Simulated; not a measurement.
# Pr2F2Cl2, PBE: a self-consistent calculation at fixed positions

Program: an electronic-structure code (development build), plane waves with its own PAW datasets. The cell is disordered. It was generated, and needn't be a real material.

## Input

Lengths are in Å, energies in eV and positions fractional. Keys for the starting density, mixing and convergence are left out.

```yaml
crystal:
  lattice:
    - [5.383931, -0.105699, 0.087328]
    - [0.601529, 4.571486, 0.876306]
    - [0.68864, -0.437383, 4.764911]
  atoms:
    - { symbol: Pr, position: [0.647719, 0.79214, 0.955449] }
    - { symbol: Pr, position: [0.160364, 0.002743, 0.467034] }
    - { symbol: F, position: [0.685977, 0.305159, 0.677065] }
    - { symbol: F, position: [0.561063, 0.34305, 0.365155] }
    - { symbol: Cl, position: [0.956678, 0.257711, 0.975787] }
    - { symbol: Cl, position: [0.316915, 0.447392, 0.750573] }
kpoints:
  mp_grid: { grid: [4, 4, 4], shift: [0.0, 0.5, 0.0] }
magnetization:
  spin_polarized: false
scf:
  occupations: { method: fermi_dirac }
  lower_state_search: "off"
hamiltonian:
  pseudopotentials: { kind: paw }
  xc: pbe
basis:
  ecutwfc: 420
```

## Result

- Free energy: -17642.9791 eV per cell, -2940.4965 eV per atom (its zero depends on the PAW datasets)
- Energy extrapolated to zero smearing: -17642.4856 eV per cell
- Valence electrons: 54
- k-points at the start of the run: 32
- Spin: not polarised

Electrons near each atom are the smooth valence density's integral over a sphere (radii in Å: Pr 1.40, F 0.96, Cl 1.28). The spheres may overlap, only waves up to 11 Å⁻¹ are summed, and the values aren't ionic charges.

| Atom | Electrons |
|---|---|
| Pr 1 | 10.41 |
| Pr 2 | 10.43 |
| F 3 | 6.77 |
| F 4 | 6.71 |
| Cl 5 | 6.43 |
| Cl 6 | 6.44 |

Long-wave Fourier components of the smooth valence density, as its integral over the cell times exp(-iG·r), in electrons:

| h k l | d, Å | Re | Im |
|---|---|---|---|
| 1 0 0 | 5.292 | -6.11 | 4.41 |
| 0 0 1 | 4.749 | -1.89 | 7.67 |
| 0 1 0 | 4.641 | 0.17 | -9.93 |
| 1 0 1 | 3.830 | -1.25 | 8.09 |
| 1 1 0 | 3.667 | 9.48 | -4.94 |
| 0 1 1 | 3.495 | -0.85 | 3.57 |
| 1 -1 0 | 3.335 | 5.89 | -3.04 |
| 1 0 -1 | 3.298 | 3.44 | 8.07 |
| 1 1 1 | 3.196 | -14.9 | -3.15 |
| 0 1 -1 | 3.168 | -2.87 | 11.1 |
| 1 -1 1 | 2.760 | -5.03 | 13.8 |
| 1 -1 -1 | 2.699 | 5.52 | 17.3 |
| 1 1 -1 | 2.678 | -10.0 | -2.57 |
| 2 0 0 | 2.646 | -2.75 | -12.2 |

This state isn't known to be the ground state.
